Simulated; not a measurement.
# I2O6Li2, PBE: a self-consistent calculation at fixed positions

Program: an electronic-structure code (development build), plane waves with its own PAW datasets. The cell is strained, with displaced atoms. It was generated, and needn't be a real material.

## Input

Lengths are in Å, energies in eV and positions fractional. Keys for the starting density, mixing and convergence are left out.

```yaml
crystal:
  lattice:
    - [2.710281, 4.767589, -0.002685]
    - [-3.023909, 4.948662, 0.043209]
    - [-0.043325, 0.022087, 5.13951]
  atoms:
    - { symbol: I, position: [0.334233, 0.328737, 0.245145] }
    - { symbol: I, position: [0.658266, 0.670284, 0.748567] }
    - { symbol: O, position: [0.324209, 0.673952, 0.002496] }
    - { symbol: O, position: [0.328737, 0.999147, 0.499716] }
    - { symbol: O, position: [0.001456, 0.32498, 0.993437] }
    - { symbol: O, position: [0.678475, 0.322207, 0.494442] }
    - { symbol: O, position: [0.669884, 0.998299, 0.998106] }
    - { symbol: O, position: [0.996632, 0.66717, 0.486836] }
    - { symbol: Li, position: [0.006161, 0.99609, 0.250551] }
    - { symbol: Li, position: [0.99436, 0.007167, 0.742125] }
kpoints:
  mp_grid: { grid: [4, 4, 4], shift: [0.5, 0.0, 0.5] }
magnetization:
  spin_polarized: false
scf:
  occupations: { method: gaussian, width: 0.0293 }
  lower_state_search: "off"
hamiltonian:
  pseudopotentials: { kind: paw }
  xc: pbe
basis:
  ecutwfc: 420
```

## Result

- Free energy: -18829.6696 eV per cell, -1882.9670 eV per atom (its zero depends on the PAW datasets)
- Energy extrapolated to zero smearing: -18829.6696 eV per cell
- Valence electrons: 76
- k-points at the start of the run: 32
- Spin: not polarised

Electrons near each atom are the smooth valence density's integral over a sphere (radii in Å: I 1.40, O 0.95, Li 1.40). The spheres may overlap, only waves up to 11 Å⁻¹ are summed, and the values aren't ionic charges.

| Atom | Electrons |
|---|---|
| I 1 | 14.63 |
| I 2 | 14.62 |
| O 3 | 5.48 |
| O 4 | 5.49 |
| O 5 | 5.48 |
| O 6 | 5.47 |
| O 7 | 5.47 |
| O 8 | 5.47 |
| Li 9 | 2.83 |
| Li 10 | 2.81 |

Long-wave Fourier components of the smooth valence density, as the integral over the cell of the density times exp(-iG·r), in electrons:

| h k l | d, Å | Re | Im |
|---|---|---|---|
| 0 0 1 | 5.139 | 0.17 | -0.45 |
| 0 1 0 | 5.074 | -7.31 | -0.20 |
| 1 1 0 | 4.851 | -8.18 | -0.59 |
| 1 0 0 | 4.798 | -8.33 | -0.23 |
| 0 1 1 | 3.644 | -19.2 | 0.00 |
| 0 1 -1 | 3.578 | 18.7 | -0.40 |
| 1 1 1 | 3.541 | 19.4 | 0.88 |
| 1 0 -1 | 3.524 | 18.4 | -0.12 |
| 1 1 -1 | 3.514 | -19.5 | 0.18 |
| 1 0 1 | 3.490 | -18.9 | -1.25 |
| 1 2 0 | 2.896 | 9.93 | 0.08 |
| 1 -1 0 | 2.862 | 9.21 | 0.60 |
| 2 1 0 | 2.742 | 9.45 | 0.65 |
| 0 0 2 | 2.569 | 2.83 | 0.39 |

This state isn't known to be the ground state.
